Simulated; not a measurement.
# LiO, r2SCAN: a self-consistent calculation at fixed positions

Program: an electronic-structure code (development build), plane waves with its own PAW datasets. The cell is a known structure type with other elements put in, then strained and with its atoms displaced. It was generated, and needn't be a real material.

## Input

Lengths are in Å, energies in eV and positions fractional. Keys for the starting density, mixing and convergence are left out.

```yaml
crystal:
  lattice:
    - [-0.00869, 1.949286, 1.947542]
    - [1.924421, -0.003696, 1.942549]
    - [1.928175, 1.948046, -0.00745]
  atoms:
    - { symbol: Li, position: [0.966046, 0.053536, 0.011667] }
    - { symbol: O, position: [0.542641, 0.450745, 0.493799] }
kpoints:
  mp_grid: { grid: [8, 8, 8], shift: [0.5, 0.0, 0.0] }
magnetization:
  spin_polarized: false
scf:
  occupations: { method: fermi_dirac }
  lower_state_search: "off"
hamiltonian:
  pseudopotentials: { kind: paw }
  xc: r2scan
basis:
  ecutwfc: 500
```

## Result

- Free energy: -772.7736 eV per cell, -386.3868 eV per atom (its zero depends on the PAW datasets)
- Energy extrapolated to zero smearing: -772.7371 eV per cell
- Valence electrons: 9
- k-points at the start of the run: 256
- Spin: not polarised

Electrons near each atom are the smooth valence density's integral over a sphere (radii in Å: Li 1.40, O 0.95). The spheres may overlap, only waves up to 11 Å⁻¹ are summed, and the values aren't ionic charges.

| Atom | Electrons |
|---|---|
| Li 1 | 4.79 |
| O 2 | 5.50 |

Long-wave Fourier components of the smooth valence density, as its integral over the cell times exp(-iG·r), in electrons:

| h k l | d, Å | Re | Im |
|---|---|---|---|
| 1 0 0 | 2.250 | -1.73 | 1.27 |
| 0 0 1 | 2.248 | -1.81 | -0.26 |
| 0 1 0 | 2.242 | -1.75 | -1.60 |
| 1 1 1 | 2.236 | -1.82 | -0.60 |
| 1 0 1 | 1.950 | 4.26 | -0.45 |
| 1 1 0 | 1.949 | 4.34 | -0.06 |
| 0 1 1 | 1.931 | 3.98 | 0.39 |
| 0 1 -1 | 1.379 | 2.50 | 0.10 |
| 2 1 1 | 1.378 | 2.56 | -0.25 |
| 1 0 -1 | 1.376 | 2.44 | -0.12 |
| 1 -1 0 | 1.374 | 2.17 | -0.21 |
| 1 1 2 | 1.370 | 2.48 | -0.12 |
| 1 2 1 | 1.367 | 2.28 | -0.01 |
| 1 1 -1 | 1.176 | 0.02 | -0.05 |

This state isn't known to be the ground state.
